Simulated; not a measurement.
# Nd2Pd2K2O6, PBE: a self-consistent calculation at fixed positions

Program: an electronic-structure code (development build), plane waves with its own PAW datasets. The cell is disordered. It was generated, and needn't be a real material.

## Input

Lengths are in Å, energies in eV and positions fractional. Keys for the starting density, mixing and convergence are left out.

```yaml
crystal:
  lattice:
    - [6.086135, -0.335081, -0.279156]
    - [-0.763418, 5.689213, -0.728179]
    - [0.354969, -0.178029, 6.054877]
  atoms:
    - { symbol: Nd, position: [0.263044, 0.108647, 0.024099] }
    - { symbol: Nd, position: [0.25153, 0.519613, 0.701611] }
    - { symbol: Pd, position: [0.82325, 0.859357, 0.154925] }
    - { symbol: Pd, position: [0.774543, 0.405541, 0.81161] }
    - { symbol: K, position: [0.487618, 0.015366, 0.512148] }
    - { symbol: K, position: [0.874596, 0.395845, 0.285763] }
    - { symbol: O, position: [0.65843, 0.695511, 0.700398] }
    - { symbol: O, position: [0.461204, 0.39015, 0.352987] }
    - { symbol: O, position: [0.914507, 0.761934, 0.588267] }
    - { symbol: O, position: [0.719132, 0.971565, 0.857425] }
    - { symbol: O, position: [0.921034, 0.051643, 0.483887] }
    - { symbol: O, position: [0.394703, 0.754605, 0.135253] }
kpoints:
  mp_grid: { grid: [3, 3, 3], shift: [0.5, 0.5, 0.0] }
magnetization:
  spin_polarized: false
scf:
  occupations: { method: fermi_dirac }
  lower_state_search: "off"
hamiltonian:
  pseudopotentials: { kind: paw }
  xc: pbe
basis:
  ecutwfc: 420
```

## Result

- Free energy: -35074.2004 eV per cell, -2922.8500 eV per atom (its zero depends on the PAW datasets)
- Energy extrapolated to zero smearing: -35073.5383 eV per cell
- Valence electrons: 118
- k-points at the start of the run: 14
- Spin: not polarised

Electrons near each atom are the smooth valence density's integral over a sphere (radii in Å: Nd 1.40, Pd 1.40, K 1.40, O 0.95). The spheres may overlap, only waves up to 11 Å⁻¹ are summed, and the values aren't ionic charges.

| Atom | Electrons |
|---|---|
| Nd 1 | 11.48 |
| Nd 2 | 11.48 |
| Pd 3 | 17.13 |
| Pd 4 | 17.14 |
| K 5 | 8.01 |
| K 6 | 8.00 |
| O 7 | 5.46 |
| O 8 | 5.49 |
| O 9 | 5.37 |
| O 10 | 5.42 |
| O 11 | 5.41 |
| O 12 | 5.43 |

Long-wave Fourier components of the smooth valence density, as its integral over the cell times exp(-iG·r), in electrons:

| h k l | d, Å | Re | Im |
|---|---|---|---|
| 1 0 0 | 6.002 | 1.93 | 23.5 |
| 0 0 1 | 5.987 | 5.34 | 6.77 |
| 0 1 0 | 5.617 | 1.12 | 4.60 |
| 1 -1 0 | 4.527 | 8.41 | -0.02 |
| 0 1 -1 | 4.474 | 2.22 | 18.7 |
| 1 0 -1 | 4.271 | 4.80 | 3.84 |
| 1 0 1 | 4.207 | -1.96 | -0.81 |
| 1 -1 1 | 3.838 | 4.64 | -15.2 |
| 0 1 1 | 3.800 | 9.48 | -15.4 |
| 1 1 0 | 3.776 | -7.00 | 2.49 |
| 1 -1 -1 | 3.420 | 2.31 | 7.61 |
| 1 1 -1 | 3.380 | -8.46 | -10.9 |
| 1 1 1 | 3.035 | 1.87 | -7.76 |
| 2 0 0 | 3.001 | -22.0 | 28.3 |

This state isn't known to be the ground state.
